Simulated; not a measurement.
# Ce2H2Ge2Co2, PBE: a self-consistent calculation at fixed positions

Program: an electronic-structure code (development build), plane waves with its own PAW datasets. The cell is strained, with displaced atoms. It was generated, and needn't be a real material.

## Input

Lengths are in Å, energies in eV and positions fractional. Keys for the starting density, mixing and convergence are left out.

```yaml
crystal:
  lattice:
    - [4.043465, -0.013038, 0.000891]
    - [-0.013038, 3.999823, 0.005594]
    - [0.001706, 0.010711, 7.927109]
  atoms:
    - { symbol: Ce, position: [0.236829, 0.264897, 0.673449] }
    - { symbol: Ce, position: [0.761969, 0.710528, 0.349064] }
    - { symbol: H, position: [0.270646, 0.741394, 0.491756] }
    - { symbol: H, position: [0.772079, 0.241536, 0.504188] }
    - { symbol: Ge, position: [0.260906, 0.239041, 0.163411] }
    - { symbol: Ge, position: [0.767491, 0.747304, 0.835774] }
    - { symbol: Co, position: [0.751367, 0.228679, 0.996582] }
    - { symbol: Co, position: [0.250409, 0.783848, 0.989411] }
kpoints:
  mp_grid: { grid: [5, 5, 3], shift: [0.0, 0.0, 0.5] }
magnetization:
  spin_polarized: false
scf:
  occupations: { method: fermi_dirac }
  lower_state_search: "off"
hamiltonian:
  pseudopotentials: { kind: paw }
  xc: pbe
basis:
  ecutwfc: 420
```

## Result

- Free energy: -32029.6201 eV per cell, -4003.7025 eV per atom (its zero depends on the PAW datasets)
- Energy extrapolated to zero smearing: -32029.3812 eV per cell
- Valence electrons: 88
- k-points at the start of the run: 38
- Spin: not polarised

Electrons near each atom are the smooth valence density's integral over a sphere (radii in Å: Ce 1.40, H 0.66, Ge 1.40, Co 1.39). The spheres may overlap, only waves up to 11 Å⁻¹ are summed, and the values aren't ionic charges.

| Atom | Electrons |
|---|---|
| Ce 1 | 9.30 |
| Ce 2 | 9.29 |
| H 3 | 0.68 |
| H 4 | 0.68 |
| Ge 5 | 13.16 |
| Ge 6 | 13.28 |
| Co 7 | 16.77 |
| Co 8 | 16.80 |

Long-wave Fourier components of the smooth valence density, as its integral over the cell times exp(-iG·r), in electrons:

| h k l | d, Å | Re | Im |
|---|---|---|---|
| 0 0 1 | 7.927 | 33.3 | 2.20 |
| 1 0 0 | 4.043 | 1.66 | -0.04 |
| 0 1 0 | 4.000 | 3.19 | -0.35 |
| 0 0 2 | 3.963 | 13.4 | 3.37 |
| 1 0 1 | 3.603 | -7.75 | 0.97 |
| 1 0 -1 | 3.601 | 7.35 | -2.48 |
| 0 1 1 | 3.575 | -2.73 | -0.71 |
| 0 1 -1 | 3.567 | 15.0 | -1.01 |
| 1 -1 0 | 2.853 | 1.08 | -3.63 |
| 1 1 0 | 2.834 | -1.31 | -1.00 |
| 1 0 2 | 2.831 | -22.8 | 2.53 |
| 1 0 -2 | 2.830 | 21.9 | -0.41 |
| 0 1 2 | 2.819 | -20.1 | -0.24 |
| 0 1 -2 | 2.812 | 29.1 | 1.62 |

This state isn't known to be the ground state.
